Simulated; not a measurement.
# N8H4P2Rb2, PBE: a self-consistent calculation at fixed positions

Program: an electronic-structure code (development build), plane waves with its own PAW datasets. The cell is a known structure type with other elements put in, at an estimated volume. It was generated, and needn't be a real material.

## Input

Lengths are in Å, energies in eV and positions fractional. Keys for the starting density, mixing and convergence are left out.

```yaml
crystal:
  lattice:
    - [7.97916, 0.0, 0.0]
    - [0.0, 6.437181, 0.0]
    - [-1.498795, 0.0, 4.687857]
  atoms:
    - { symbol: "N", position: [0.3222, 0.75, 0.8447] }
    - { symbol: "N", position: [0.6778, 0.25, 0.1553] }
    - { symbol: H, position: [0.348, 0.75, 0.195] }
    - { symbol: H, position: [0.652, 0.25, 0.805] }
    - { symbol: P, position: [0.237, 0.75, 0.5293] }
    - { symbol: P, position: [0.763, 0.25, 0.4707] }
    - { symbol: "N", position: [0.3898, 0.75, 0.3874] }
    - { symbol: "N", position: [0.6102, 0.25, 0.6126] }
    - { symbol: H, position: [0.0, 0.5, 0.5] }
    - { symbol: H, position: [0.0, 0.0, 0.5] }
    - { symbol: "N", position: [0.1266, 0.554, 0.4178] }
    - { symbol: "N", position: [0.8734, 0.054, 0.5822] }
    - { symbol: "N", position: [0.8734, 0.446, 0.5822] }
    - { symbol: "N", position: [0.1266, 0.946, 0.4178] }
    - { symbol: Rb, position: [0.26569, 0.25, 0.0354] }
    - { symbol: Rb, position: [0.73431, 0.75, 0.9646] }
kpoints:
  mp_grid: { grid: [3, 3, 4], shift: [0.0, 0.5, 0.5] }
magnetization:
  spin_polarized: false
scf:
  occupations: { method: fermi_dirac, width: 0.0551 }
  lower_state_search: "off"
hamiltonian:
  pseudopotentials: { kind: paw }
  xc: pbe
total_charge: -1
basis:
  ecutwfc: 420
```

## Result

- Free energy: -11168.0567 eV per cell, -698.0035 eV per atom (its zero depends on the PAW datasets)
- Energy extrapolated to zero smearing: -11168.0000 eV per cell
- Valence electrons: 73
- k-points at the start of the run: 12
- Spin: not polarised

Electrons near each atom are the smooth valence density's integral over a sphere (radii in Å: N 1.02, H 0.66, P 1.39, Rb 1.40). The spheres may overlap, only waves up to 11 Å⁻¹ are summed, and the values aren't ionic charges.

| Atom | Electrons |
|---|---|
| N 1 | 5.03 |
| N 2 | 5.03 |
| H 3 | 1.23 |
| H 4 | 1.23 |
| P 5 | 9.28 |
| P 6 | 9.28 |
| N 7 | 5.33 |
| N 8 | 5.33 |
| H 9 | 0.81 |
| H 10 | 0.81 |
| N 11 | 5.06 |
| N 12 | 5.06 |
| N 13 | 5.06 |
| N 14 | 5.06 |
| Rb 15 | 7.46 |
| Rb 16 | 7.46 |

Long-wave Fourier components of the smooth valence density, as its integral over the cell times exp(-iG·r), in electrons:

| h k l | d, Å | Re | Im |
|---|---|---|---|
| 1 0 0 | 7.600 | 1.64 | 0.00 |
| 1 1 0 | 4.912 | 12.8 | 0.00 |
| 1 -1 0 | 4.912 | -12.8 | 0.00 |
| 0 0 1 | 4.688 | -11.8 | 0.00 |
| 1 0 -1 | 4.677 | -4.92 | 0.00 |
| 2 0 0 | 3.800 | -18.1 | 0.00 |
| 0 1 1 | 3.789 | -0.90 | 0.00 |
| 0 1 -1 | 3.789 | 0.90 | 0.00 |
| 1 1 -1 | 3.784 | -17.9 | 0.00 |
| 1 -1 -1 | 3.784 | 17.9 | 0.00 |
| 1 0 1 | 3.538 | -14.8 | 0.00 |
| 2 0 -1 | 3.523 | -4.07 | 0.00 |
| 2 1 0 | 3.272 | -6.94 | 0.00 |
| 2 -1 0 | 3.272 | 6.94 | 0.00 |

This state isn't known to be the ground state.
